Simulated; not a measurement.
# Co2P2, r2SCAN +U: a self-consistent calculation at fixed positions

Program: an electronic-structure code (development build), plane waves with its own PAW datasets. The cell is a known structure type with other elements put in, at an estimated volume. It was generated, and needn't be a real material.

## Input

Lengths are in Å, energies in eV and positions fractional. Keys for the starting density, mixing and convergence are left out.

```yaml
crystal:
  lattice:
    - [4.83742385, 2.41871193, 2.41871193]
    - [2.41871193, 4.83742385, 2.41871193]
    - [2.41871193, 2.41871193, 4.83742385]
  atoms:
    - { symbol: Co, position: [0.0, 0.0, 0.0], spin: 4.0 }
    - { symbol: Co, position: [0.5, 0.5, 0.5], spin: 4.0 }
    - { symbol: P, position: [0.25, 0.25, 0.25] }
    - { symbol: P, position: [0.75, 0.75, 0.75] }
kpoints:
  mp_grid: { grid: [6, 6, 6], shift: [0.5, 0.5, 0.5] }
magnetization:
  spin_polarized: true
scf:
  occupations: { method: gaussian, width: 0.0294 }
hamiltonian:
  pseudopotentials: { kind: paw }
  xc: r2scan
  hubbard:
    projectors: all-electron-ortho-atomic
    sites: [{ species: Co, l: d, u_eff: 5.49 }]
basis:
  ecutwfc: 500
```

## Result

- Free energy: -11776.4813 eV per cell, -2944.1203 eV per atom (its zero depends on the PAW datasets)
- Energy extrapolated to zero smearing: -11776.4809 eV per cell
- Valence electrons: 44
- k-points at the start of the run: 108 (the crystal's symmetry wasn't imposed)
- Spin: collinear
- Total spin moment of the cell: about 4.2 μB

Electrons near each atom are the smooth valence density's integral over a sphere (radii in Å: Co 1.39, P 1.39). The spheres may overlap, only waves up to 11 Å⁻¹ are summed, and the values aren't ionic charges. The spin moments are the program's own, from other spheres that don't overlap.

| Atom | Electrons | Spin moment, μB |
|---|---|---|
| Co 1 | 16.51 | 2.37 |
| Co 2 | 16.50 | 2.39 |
| P 3 | 4.77 | -0.24 |
| P 4 | 4.77 | -0.24 |

Long-wave Fourier components of the smooth valence density, as its integral over the cell times exp(-iG·r), in electrons:

| h k l | d, Å | Re | Im |
|---|---|---|---|
| 0 0 1 | 2.917 | 0.03 | 0.00 |
| 0 1 0 | 2.917 | 0.05 | 0.00 |
| 1 0 0 | 2.917 | 0.03 | 0.00 |
| 2 2 2 | 2.793 | 21.0 | 0.00 |
| 0 1 1 | 2.793 | 21.0 | 0.00 |
| 1 0 1 | 2.793 | 21.0 | 0.00 |
| 1 1 0 | 2.793 | 21.0 | 0.00 |
| 1 1 2 | 2.419 | 23.9 | 0.00 |
| 1 2 1 | 2.419 | 23.9 | 0.00 |
| 2 1 1 | 2.419 | 23.9 | 0.00 |
| 2 2 1 | 2.220 | -0.07 | 0.00 |
| 1 2 2 | 2.220 | -0.07 | 0.00 |
| 3 3 3 | 1.862 | -0.06 | 0.00 |
| 2 3 2 | 1.862 | -0.08 | 0.00 |

This state isn't known to be the ground state.
